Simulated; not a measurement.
# InPrAg2, PBEsol: a self-consistent calculation at fixed positions

Program: an electronic-structure code (development build), plane waves with its own PAW datasets. The cell matches entry 1509648 of the Crystallography Open Database, at 1.012 times its volume per atom.

## Input

Lengths are in Å, energies in eV and positions fractional. Keys for the starting density, mixing and convergence are left out.

```yaml
crystal:
  lattice:
    - [0.0, 3.551241, 3.551241]
    - [3.551241, 0.0, 3.551241]
    - [3.551241, 3.551241, 0.0]
  atoms:
    - { symbol: In, position: [0.0, 0.0, 0.0] }
    - { symbol: Pr, position: [0.5, 0.5, 0.5] }
    - { symbol: Ag, position: [0.25, 0.25, 0.25] }
    - { symbol: Ag, position: [0.75, 0.75, 0.75] }
kpoints:
  mp_grid: { grid: [5, 5, 5], shift: [0.0, 0.0, 0.0] }
magnetization:
  spin_polarized: false
scf:
  occupations: { method: fermi_dirac }
  lower_state_search: "off"
hamiltonian:
  pseudopotentials: { kind: paw }
  xc: pbesol
basis:
  ecutwfc: 420
```

## Result

- Free energy: -27412.1582 eV per cell, -6853.0396 eV per atom (its zero depends on the PAW datasets)
- Energy extrapolated to zero smearing: -27411.9217 eV per cell
- Valence electrons: 64
- k-points at the start of the run: 10
- Spin: not polarised

Electrons near each atom are the smooth valence density's integral over a sphere (radii in Å: In 1.40, Pr 1.40, Ag 1.40). The spheres may overlap, only waves up to 11 Å⁻¹ are summed, and the values aren't ionic charges.

| Atom | Electrons |
|---|---|
| In 1 | 11.44 |
| Pr 2 | 10.43 |
| Ag 3 | 18.10 |
| Ag 4 | 18.10 |

Long-wave Fourier components of the smooth valence density, as its integral over the cell times exp(-iG·r), in electrons:

| h k l | d, Å | Re | Im |
|---|---|---|---|
| 0 0 1 | 4.101 | 1.53 | 0.00 |
| 0 1 0 | 4.101 | 1.53 | 0.00 |
| 1 0 0 | 4.101 | 1.53 | 0.00 |
| 1 1 1 | 4.101 | 1.53 | 0.00 |
| 0 1 1 | 3.551 | -12.6 | 0.00 |
| 1 0 1 | 3.551 | -12.6 | 0.00 |
| 1 1 0 | 3.551 | -12.6 | 0.00 |
| 1 2 1 | 2.511 | 32.1 | 0.00 |
| 2 1 1 | 2.511 | 32.1 | 0.00 |
| 0 1 -1 | 2.511 | 32.1 | 0.00 |
| 1 0 -1 | 2.511 | 32.1 | 0.00 |
| 1 1 2 | 2.511 | 32.1 | 0.00 |
| 1 -1 0 | 2.511 | 32.1 | 0.00 |
| 0 2 1 | 2.142 | 2.24 | 0.00 |

This state isn't known to be the ground state.
